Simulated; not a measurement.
# LaB2, r2SCAN: a self-consistent calculation at fixed positions

Program: an electronic-structure code (development build), plane waves with its own PAW datasets. The cell is a known structure type with other elements put in, then strained and with its atoms displaced. It was generated, and needn't be a real material.

## Input

Lengths are in Å, energies in eV and positions fractional. Keys for the starting density, mixing and convergence are left out.

```yaml
crystal:
  lattice:
    - [0.016278, 3.881209, -0.004745]
    - [3.954291, 0.016278, 0.014948]
    - [1.972799, 1.952706, -3.344159]
  atoms:
    - { symbol: La, position: [0.016108, 0.006798, 0.042508] }
    - { symbol: B, position: [0.413993, 0.447988, 0.163252] }
    - { symbol: B, position: [0.611703, 0.648623, 0.773343] }
kpoints:
  mp_grid: { grid: [5, 5, 5], shift: [0.5, 0.0, 0.0] }
magnetization:
  spin_polarized: false
scf:
  occupations: { method: gaussian, width: 0.1427 }
  lower_state_search: "off"
hamiltonian:
  pseudopotentials: { kind: paw }
  xc: r2scan
basis:
  ecutwfc: 500
```

## Result

- Free energy: -6575.1939 eV per cell, -2191.7313 eV per atom (its zero depends on the PAW datasets)
- Energy extrapolated to zero smearing: -6575.1865 eV per cell
- Valence electrons: 17
- k-points at the start of the run: 63
- Spin: not polarised

Electrons near each atom are the smooth valence density's integral over a sphere (radii in Å: La 1.40, B 1.15). The spheres may overlap, only waves up to 11 Å⁻¹ are summed, and the values aren't ionic charges.

| Atom | Electrons |
|---|---|
| La 1 | 8.29 |
| B 2 | 3.28 |
| B 3 | 3.34 |

Long-wave Fourier components of the smooth valence density, as its integral over the cell times exp(-iG·r), in electrons:

| h k l | d, Å | Re | Im |
|---|---|---|---|
| 0 1 0 | 3.416 | 2.18 | 0.66 |
| 0 1 1 | 3.394 | 1.73 | -1.19 |
| 1 0 1 | 3.362 | 1.64 | -2.10 |
| 1 0 0 | 3.355 | 1.95 | -0.26 |
| 0 0 1 | 3.349 | 5.82 | -0.94 |
| 1 1 1 | 2.781 | 5.78 | -1.85 |
| 1 -1 0 | 2.758 | 5.92 | 0.40 |
| 1 1 0 | 2.143 | 2.27 | -0.46 |
| 1 -1 1 | 2.136 | 2.20 | -0.35 |
| 1 1 2 | 2.136 | 1.98 | -1.11 |
| 1 -1 -1 | 2.122 | 2.25 | 0.38 |
| 0 2 1 | 1.977 | 2.14 | -0.85 |
| 0 1 -1 | 1.950 | 1.19 | 0.30 |
| 2 0 1 | 1.941 | 2.00 | -0.52 |

This state isn't known to be the ground state.
